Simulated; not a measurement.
# I4Cu2Hg, PBE with spin-orbit coupling: a self-consistent calculation at fixed positions

Program: an electronic-structure code (development build), plane waves with its own PAW datasets. The cell is strained, with displaced atoms. It was generated, and needn't be a real material.

## Input

Lengths are in Å, energies in eV and positions fractional. Keys for the starting density, mixing and convergence are left out.

```yaml
crystal:
  lattice:
    - [0.083364, 5.832457, 0.007288]
    - [6.252588, 0.083364, -0.168374]
    - [3.337166, 2.950588, -6.065819]
  atoms:
    - { symbol: I, position: [0.397461, 0.391205, 0.75282] }
    - { symbol: I, position: [0.606, 0.130136, 0.255491] }
    - { symbol: I, position: [0.867811, 0.872044, 0.726607] }
    - { symbol: I, position: [0.14161, 0.604773, 0.27652] }
    - { symbol: Cu, position: [0.755108, 0.23936, 0.500814] }
    - { symbol: Cu, position: [0.238552, 0.725202, 0.50828] }
    - { symbol: Hg, position: [0.998001, 0.990214, 0.01168] }
kpoints:
  mp_grid: { grid: [4, 4, 3], shift: [0.0, 0.5, 0.5] }
magnetization:
  noncollinear: true
  spin_orbit: true
scf:
  occupations: { method: fermi_dirac, width: 0.1231 }
hamiltonian:
  pseudopotentials: { kind: paw_fr }
  xc: pbe
basis:
  ecutwfc: 420
```

## Result

- Free energy: -57170.0220 eV per cell, -8167.1460 eV per atom (its zero depends on the PAW datasets)
- Energy extrapolated to zero smearing: -57170.0198 eV per cell
- Valence electrons: 126
- k-points at the start of the run: 24
- Spin: spinor wavefunctions, with every site's spin moment under 0.01 μB

Electrons near each atom are the smooth valence density's integral over a sphere (radii in Å: I 1.40, Cu 1.40, Hg 1.40). The spheres may overlap, only waves up to 11 Å⁻¹ are summed, and the values aren't ionic charges.

| Atom | Electrons |
|---|---|
| I 1 | 15.16 |
| I 2 | 15.15 |
| I 3 | 15.18 |
| I 4 | 15.20 |
| Cu 5 | 18.57 |
| Cu 6 | 18.64 |
| Hg 7 | 18.64 |

Long-wave Fourier components of the smooth valence density, as the integral over the cell of the density times exp(-iG·r), in electrons:

| h k l | d, Å | Re | Im |
|---|---|---|---|
| 0 0 1 | 5.979 | -22.5 | -0.20 |
| 0 1 1 | 5.664 | 14.8 | -2.82 |
| 0 1 0 | 5.413 | 12.8 | 0.46 |
| 1 0 0 | 5.248 | 14.6 | -0.04 |
| 1 0 1 | 5.234 | 9.20 | -0.70 |
| 1 1 1 | 4.322 | -16.6 | -3.92 |
| 1 -1 0 | 4.204 | -16.7 | 3.09 |
| 1 1 2 | 3.563 | 42.8 | -43.1 |
| 1 -1 -1 | 3.505 | 44.7 | -46.9 |
| 0 1 2 | 3.447 | 16.6 | -5.08 |
| 1 1 0 | 3.445 | 45.0 | 49.6 |
| 1 -1 1 | 3.376 | 45.7 | 37.9 |
| 1 0 -1 | 3.296 | 11.9 | 0.56 |
| 1 0 2 | 3.285 | 21.9 | -2.44 |

This state isn't known to be the ground state.
